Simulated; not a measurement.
# Si2CeOs2, PBE: a self-consistent calculation at fixed positions

Program: an electronic-structure code (development build), plane waves with its own PAW datasets. The cell is a known structure type with other elements put in, then strained and with its atoms displaced. It was generated, and needn't be a real material.

## Input

Lengths are in Å, energies in eV and positions fractional. Keys for the starting density, mixing and convergence are left out.

```yaml
crystal:
  lattice:
    - [-0.004254, 4.274884, -0.029747]
    - [4.222775, -0.004254, -0.005149]
    - [2.115288, 2.170141, -5.022237]
  atoms:
    - { symbol: Si, position: [0.432227, 0.352724, 0.251062] }
    - { symbol: Si, position: [0.641421, 0.657433, 0.746506] }
    - { symbol: Ce, position: [0.989942, 0.980364, 0.001334] }
    - { symbol: Os, position: [0.827703, 0.200675, 0.568526] }
    - { symbol: Os, position: [0.228747, 0.73493, 0.503747] }
kpoints:
  mp_grid: { grid: [5, 5, 4], shift: [0.5, 0.5, 0.5] }
magnetization:
  spin_polarized: false
scf:
  occupations: { method: fermi_dirac }
  lower_state_search: "off"
hamiltonian:
  pseudopotentials: { kind: paw }
  xc: pbe
basis:
  ecutwfc: 420
```

## Result

- Free energy: -30617.8018 eV per cell, -6123.5604 eV per atom (its zero depends on the PAW datasets)
- Energy extrapolated to zero smearing: -30617.7086 eV per cell
- Valence electrons: 52
- k-points at the start of the run: 50
- Spin: not polarised

Electrons near each atom are the smooth valence density's integral over a sphere (radii in Å: Si 1.40, Ce 1.40, Os 1.40). The spheres may overlap, only waves up to 11 Å⁻¹ are summed, and the values aren't ionic charges.

| Atom | Electrons |
|---|---|
| Si 1 | 3.68 |
| Si 2 | 4.25 |
| Ce 3 | 9.39 |
| Os 4 | 15.23 |
| Os 5 | 15.07 |

Long-wave Fourier components of the smooth valence density, as its integral over the cell times exp(-iG·r), in electrons:

| h k l | d, Å | Re | Im |
|---|---|---|---|
| 0 0 1 | 5.004 | -16.5 | 5.68 |
| 1 0 1 | 3.951 | -6.01 | 5.39 |
| 1 0 0 | 3.911 | 10.5 | -0.06 |
| 0 1 1 | 3.894 | 5.64 | 0.80 |
| 0 1 0 | 3.887 | 6.80 | 1.39 |
| 1 -1 0 | 3.007 | -8.87 | 5.56 |
| 1 1 1 | 3.001 | -9.85 | 3.61 |
| 1 0 2 | 2.648 | 13.1 | -6.22 |
| 0 1 2 | 2.621 | -0.21 | 1.50 |
| 0 1 -1 | 2.615 | 0.16 | -1.65 |
| 1 0 -1 | 2.612 | 2.60 | -0.07 |
| 1 1 2 | 2.587 | 14.7 | -4.63 |
| 1 -1 1 | 2.587 | 13.1 | -7.23 |
| 1 -1 -1 | 2.568 | 18.2 | -2.52 |

This state isn't known to be the ground state.
